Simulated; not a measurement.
# Ag2Ga2S4, Hartree-Fock: a self-consistent calculation at fixed positions

Program: an electronic-structure code (development build), plane waves with its own PAW datasets. The cell is strained, with displaced atoms. It was generated, and needn't be a real material.

## Input

Lengths are in Å, energies in eV and positions fractional. Keys for the starting density, mixing and convergence are left out.

```yaml
crystal:
  lattice:
    - [0.078023, 5.83534, -0.052608]
    - [5.723461, 0.078023, -0.153211]
    - [3.0376, 3.003675, -5.264637]
  atoms:
    - { symbol: Ag, position: [0.981284, 0.97527, 0.038948] }
    - { symbol: Ag, position: [0.767806, 0.256666, 0.493703] }
    - { symbol: Ga, position: [0.488358, 0.488814, 0.987686] }
    - { symbol: Ga, position: [0.260905, 0.743024, 0.501926] }
    - { symbol: S, position: [0.365151, 0.396827, 0.765207] }
    - { symbol: S, position: [0.569349, 0.108199, 0.266069] }
    - { symbol: S, position: [0.900255, 0.854634, 0.73337] }
    - { symbol: S, position: [0.141565, 0.619216, 0.265877] }
kpoints:
  mp_grid: { grid: [2, 2, 2], shift: [0, 0, 0] }
magnetization:
  spin_polarized: false
scf:
  occupations: { method: gaussian, width: 0.2109 }
hamiltonian:
  pseudopotentials: { kind: paw }
  xc: hf
basis:
  ecutwfc: 420
```

## Result

The hybrid ran on the mesh above. Its free energy and density were then corrected to a 4×4×4 mesh, by adding the change that a PBE run showed between the two meshes.

- Free energy: -26113.7409 eV per cell, -3264.2176 eV per atom (its zero depends on the PAW datasets)
- Valence electrons: 88
- k-points at the start of the run: 8
- Spin: not polarised

Electrons near each atom are the smooth valence density's integral over a sphere (radii in Å: Ag 1.40, Ga 1.40, S 1.32). The spheres may overlap, only waves up to 11 Å⁻¹ are summed, and the values aren't ionic charges.

| Atom | Electrons |
|---|---|
| Ag 1 | 18.17 |
| Ag 2 | 18.17 |
| Ga 3 | 11.98 |
| Ga 4 | 12.33 |
| S 5 | 5.58 |
| S 6 | 5.58 |
| S 7 | 5.48 |
| S 8 | 5.56 |

Long-wave Fourier components of the smooth valence density, as the integral over the cell of the density times exp(-iG·r), in electrons:

| h k l | d, Å | Re | Im |
|---|---|---|---|
| 0 0 1 | 5.156 | -1.49 | -3.63 |
| 0 1 1 | 5.115 | 4.43 | 0.51 |
| 1 0 1 | 5.114 | 3.55 | -7.48 |
| 1 0 0 | 5.040 | 5.72 | 3.93 |
| 0 1 0 | 4.891 | 3.32 | -2.36 |
| 1 1 1 | 4.137 | -0.42 | 5.90 |
| 1 -1 0 | 4.030 | -0.01 | 0.90 |
| 1 1 2 | 3.309 | 44.9 | -13.8 |
| 1 -1 -1 | 3.215 | 45.4 | -11.8 |
| 1 1 0 | 3.150 | 43.2 | 13.9 |
| 1 -1 1 | 3.136 | 44.5 | 6.92 |
| 0 1 2 | 3.017 | 4.81 | -11.4 |
| 1 0 2 | 2.984 | 4.03 | -2.39 |
| 1 0 -1 | 2.939 | 1.71 | -0.46 |

This state isn't known to be the ground state.
